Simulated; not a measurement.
# CH3Cl, r2SCAN: a self-consistent calculation at fixed positions

Program: an electronic-structure code (development build), plane waves with its own PAW datasets. The system is an isolated atom, molecule or cluster in a periodic box.

## Input

Lengths are in Å, energies in eV and positions fractional. Keys for the starting density, mixing and convergence are left out.

```yaml
crystal:
  lattice:
    - [13.648038, 0.0, 0.0]
    - [0.0, 14.182587, 0.0]
    - [0.0, 0.0, 14.002006]
  atoms:
    - { symbol: C, position: [0.49013458, 0.488883104, 0.488317957] }
    - { symbol: H, position: [0.48399649, 0.421285259, 0.519376878] }
    - { symbol: Cl, position: [0.47231092, 0.578714741, 0.573281506] }
    - { symbol: H, position: [0.562214362, 0.495711419, 0.462072744] }
    - { symbol: H, position: [0.437785638, 0.495037317, 0.426718494] }
kpoints:
  mp_grid: { grid: [1, 1, 1], shift: [0.0, 0.0, 0.0] }
magnetization:
  spin_polarized: false
scf:
  occupations: { method: gaussian, width: 0.0148 }
  lower_state_search: "off"
hamiltonian:
  pseudopotentials: { kind: paw }
  xc: r2scan
basis:
  ecutwfc: 500
```

## Result

- Free energy: -1384.1981 eV per cell, -276.8396 eV per atom (its zero depends on the PAW datasets)
- Energy extrapolated to zero smearing: -1384.1981 eV per cell
- Valence electrons: 14
- k-points at the start of the run: 1
- Spin: not polarised

Electrons near each atom are the smooth valence density's integral over a sphere (radii in Å: C 1.06, H 0.66, Cl 1.28). The spheres may overlap, only waves up to 11 Å⁻¹ are summed, and the values aren't ionic charges.

| Atom | Electrons |
|---|---|
| C 1 | 4.55 |
| H 2 | 0.92 |
| Cl 3 | 6.37 |
| H 4 | 0.93 |
| H 5 | 0.84 |

Long-wave Fourier components of the smooth valence density, as its integral over the cell times exp(-iG·r), in electrons:

| h k l | d, Å | Re | Im |
|---|---|---|---|
| 0 1 0 | 14.183 | -12.7 | 2.53 |
| 0 0 1 | 14.002 | -12.7 | 2.28 |
| 1 0 0 | 13.648 | -13.3 | -1.53 |
| 0 1 1 | 9.964 | 10.2 | -3.96 |
| 0 1 -1 | 9.964 | 12.9 | -0.28 |
| 1 1 0 | 9.834 | 12.5 | -1.05 |
| 1 -1 0 | 9.834 | 11.6 | 3.73 |
| 1 0 1 | 9.773 | 12.6 | -0.84 |
| 1 0 -1 | 9.773 | 11.7 | 3.52 |
| 1 1 1 | 8.048 | -10.5 | 2.82 |
| 1 1 -1 | 8.048 | -12.4 | -1.16 |
| 1 -1 1 | 8.048 | -12.3 | -1.64 |
| 1 -1 -1 | 8.048 | -8.91 | -4.70 |
| 0 2 0 | 7.091 | 9.28 | -3.91 |

This state isn't known to be the ground state.
